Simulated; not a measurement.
# Se4Ag2In2, r2SCAN: a self-consistent calculation at fixed positions

Program: an electronic-structure code (development build), plane waves with its own PAW datasets. The cell is strained, with displaced atoms. It was generated, and needn't be a real material.

## Input

Lengths are in Å, energies in eV and positions fractional. Keys for the starting density, mixing and convergence are left out.

```yaml
crystal:
  lattice:
    - [0.088258, 6.060336, -0.08853]
    - [5.933524, 0.088258, 0.094272]
    - [2.920828, 3.158874, -5.710782]
  atoms:
    - { symbol: Se, position: [0.404072, 0.379442, 0.739946] }
    - { symbol: Se, position: [0.5978, 0.115313, 0.272676] }
    - { symbol: Se, position: [0.866093, 0.839424, 0.762685] }
    - { symbol: Se, position: [0.166655, 0.642167, 0.211943] }
    - { symbol: Ag, position: [0.976409, 0.967482, 0.010014] }
    - { symbol: Ag, position: [0.761145, 0.254558, 0.530133] }
    - { symbol: In, position: [0.486209, 0.531666, 0.985717] }
    - { symbol: In, position: [0.247139, 0.767502, 0.493181] }
kpoints:
  mp_grid: { grid: [4, 4, 3], shift: [0.0, 0.5, 0.0] }
magnetization:
  spin_polarized: false
scf:
  occupations: { method: fermi_dirac }
  lower_state_search: "off"
hamiltonian:
  pseudopotentials: { kind: paw }
  xc: r2scan
basis:
  ecutwfc: 500
```

## Result

- Free energy: -48345.9475 eV per cell, -6043.2434 eV per atom (its zero depends on the PAW datasets)
- Energy extrapolated to zero smearing: -48345.9474 eV per cell
- Valence electrons: 128
- k-points at the start of the run: 24
- Spin: not polarised

Electrons near each atom are the smooth valence density's integral over a sphere (radii in Å: Se 1.40, Ag 1.40, In 1.40). The spheres may overlap, only waves up to 11 Å⁻¹ are summed, and the values aren't ionic charges.

| Atom | Electrons |
|---|---|
| Se 1 | 15.25 |
| Se 2 | 15.16 |
| Se 3 | 15.37 |
| Se 4 | 15.45 |
| Ag 5 | 18.11 |
| Ag 6 | 18.16 |
| In 7 | 11.86 |
| In 8 | 11.59 |

Long-wave Fourier components of the smooth valence density, as the integral over the cell of the density times exp(-iG·r), in electrons:

| h k l | d, Å | Re | Im |
|---|---|---|---|
| 0 0 1 | 5.710 | 1.83 | 3.06 |
| 1 0 1 | 5.418 | -0.28 | -6.27 |
| 0 1 0 | 5.333 | 5.51 | 3.21 |
| 1 0 0 | 5.285 | 0.47 | 5.91 |
| 0 1 1 | 5.194 | 5.61 | 9.86 |
| 1 1 1 | 4.302 | 0.28 | 7.84 |
| 1 -1 0 | 4.174 | -0.42 | -2.37 |
| 1 -1 1 | 3.442 | 46.5 | 46.6 |
| 1 1 0 | 3.439 | 44.0 | 47.3 |
| 1 1 2 | 3.433 | 43.4 | -49.9 |
| 1 -1 -1 | 3.302 | 37.8 | -40.4 |
| 1 0 2 | 3.267 | 9.43 | -0.12 |
| 0 1 -1 | 3.251 | 0.60 | 19.3 |
| 1 0 -1 | 3.180 | 15.8 | -6.58 |

This state isn't known to be the ground state.
